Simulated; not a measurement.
# CH4, PBE: a self-consistent calculation at fixed positions

Program: an electronic-structure code (development build), plane waves with its own PAW datasets. The system is an isolated atom, molecule or cluster in a periodic box.

## Input

Lengths are in Å, energies in eV and positions fractional. Keys for the starting density, mixing and convergence are left out.

```yaml
crystal:
  lattice:
    - [10.407461, 0.0, 0.0]
    - [0.0, 10.327715, 0.0]
    - [0.0, 0.0, 10.293765]
  atoms:
    - { symbol: C, position: [0.513185661, 0.523027219, 0.490657193] }
    - { symbol: H, position: [0.530681784, 0.421125387, 0.516369006] }
    - { symbol: H, position: [0.582101442, 0.554307422, 0.422514289] }
    - { symbol: H, position: [0.516525608, 0.578874613, 0.577485711] }
    - { symbol: H, position: [0.417898558, 0.528829697, 0.449422173] }
kpoints:
  mp_grid: { grid: [1, 1, 1], shift: [0.0, 0.0, 0.0] }
magnetization:
  spin_polarized: false
scf:
  occupations: { method: fermi_dirac }
  lower_state_search: "off"
hamiltonian:
  pseudopotentials: { kind: paw }
  xc: pbe
basis:
  ecutwfc: 420
```

## Result

- Free energy: -315.6547 eV per cell, -63.1309 eV per atom (its zero depends on the PAW datasets)
- Energy extrapolated to zero smearing: -315.6547 eV per cell
- Valence electrons: 8
- k-points at the start of the run: 1
- Spin: not polarised

Electrons near each atom are the smooth valence density's integral over a sphere (radii in Å: C 1.06, H 0.66). The spheres may overlap, only waves up to 11 Å⁻¹ are summed, and the values aren't ionic charges.

| Atom | Electrons |
|---|---|
| C 1 | 4.67 |
| H 2 | 0.86 |
| H 3 | 0.92 |
| H 4 | 0.90 |
| H 5 | 0.88 |

Long-wave Fourier components of the smooth valence density, as its integral over the cell times exp(-iG·r), in electrons:

| h k l | d, Å | Re | Im |
|---|---|---|---|
| 1 0 0 | 10.408 | -7.40 | 0.60 |
| 0 1 0 | 10.328 | -7.34 | 1.04 |
| 0 0 1 | 10.294 | -7.40 | -0.43 |
| 1 1 0 | 7.331 | 6.73 | -1.48 |
| 1 -1 0 | 7.331 | 6.87 | 0.42 |
| 1 0 1 | 7.319 | 6.89 | -0.21 |
| 1 0 -1 | 7.319 | 6.84 | -0.87 |
| 0 1 1 | 7.291 | 6.87 | -0.48 |
| 0 1 -1 | 7.291 | 6.74 | -1.35 |
| 1 1 1 | 5.971 | -6.32 | 0.99 |
| 1 1 -1 | 5.971 | -6.19 | 1.62 |
| 1 -1 1 | 5.971 | -6.34 | -0.74 |
| 1 -1 -1 | 5.971 | -6.39 | 0.01 |
| 2 0 0 | 5.204 | 5.88 | -1.05 |

This state isn't known to be the ground state.
